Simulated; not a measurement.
# GaBi, revPBE0: a self-consistent calculation at fixed positions

Program: an electronic-structure code (development build), plane waves with its own PAW datasets. The system is an isolated atom, molecule or cluster in a periodic box.

## Input

Lengths are in Å, energies in eV and positions fractional. Keys for the starting density, mixing and convergence are left out.

```yaml
crystal:
  lattice:
    - [9.524337, 0.0, 0.0]
    - [0.0, 9.524337, 0.0]
    - [0.0, 0.0, 9.524337]
  atoms:
    - { symbol: Ga, position: [0.5, 0.5, 0.368219225], spin: 2.0 }
    - { symbol: Bi, position: [0.5, 0.5, 0.631780775] }
kpoints:
  mp_grid: { grid: [1, 1, 1], shift: [0, 0, 0] }
magnetization:
  spin_polarized: true
scf:
  occupations: { method: gaussian, width: 0.1026 }
hamiltonian:
  pseudopotentials: { kind: paw }
  xc: revpbe0
basis:
  ecutwfc: 420
```

## Result

- Free energy: -16188.9122 eV per cell, -8094.4561 eV per atom (its zero depends on the PAW datasets)
- Energy extrapolated to zero smearing: -16188.9122 eV per cell
- Valence electrons: 28
- k-points at the start of the run: 1
- Spin: collinear
- Total spin moment of the cell: about 2.0 μB

Electrons near each atom are the smooth valence density's integral over a sphere (radii in Å: Ga 1.40, Bi 1.40). The spheres may overlap, only waves up to 11 Å⁻¹ are summed, and the values aren't ionic charges. The spin moments are the program's own, from other spheres that don't overlap.

| Atom | Electrons | Spin moment, μB |
|---|---|---|
| Ga 1 | 11.68 | 0.18 |
| Bi 2 | 12.81 | 0.31 |

Long-wave Fourier components of the smooth valence density, as its integral over the cell times exp(-iG·r), in electrons:

| h k l | d, Å | Re | Im |
|---|---|---|---|
| 0 0 1 | 9.524 | -17.9 | 1.28 |
| 0 1 0 | 9.524 | -26.2 | 0.00 |
| 1 0 0 | 9.524 | -26.2 | 0.00 |
| 0 1 1 | 6.735 | 16.8 | -0.89 |
| 0 1 -1 | 6.735 | 16.8 | 0.89 |
| 1 0 1 | 6.735 | 16.8 | -0.89 |
| 1 0 -1 | 6.735 | 16.8 | 0.89 |
| 1 1 0 | 6.735 | 24.9 | 0.00 |
| 1 -1 0 | 6.735 | 24.5 | 0.00 |
| 1 1 1 | 5.499 | -16.0 | 0.60 |
| 1 1 -1 | 5.499 | -16.0 | -0.60 |
| 1 -1 1 | 5.499 | -15.7 | 0.52 |
| 1 -1 -1 | 5.499 | -15.7 | -0.52 |
| 0 0 2 | 4.762 | -1.66 | -0.59 |

This state isn't known to be the ground state.
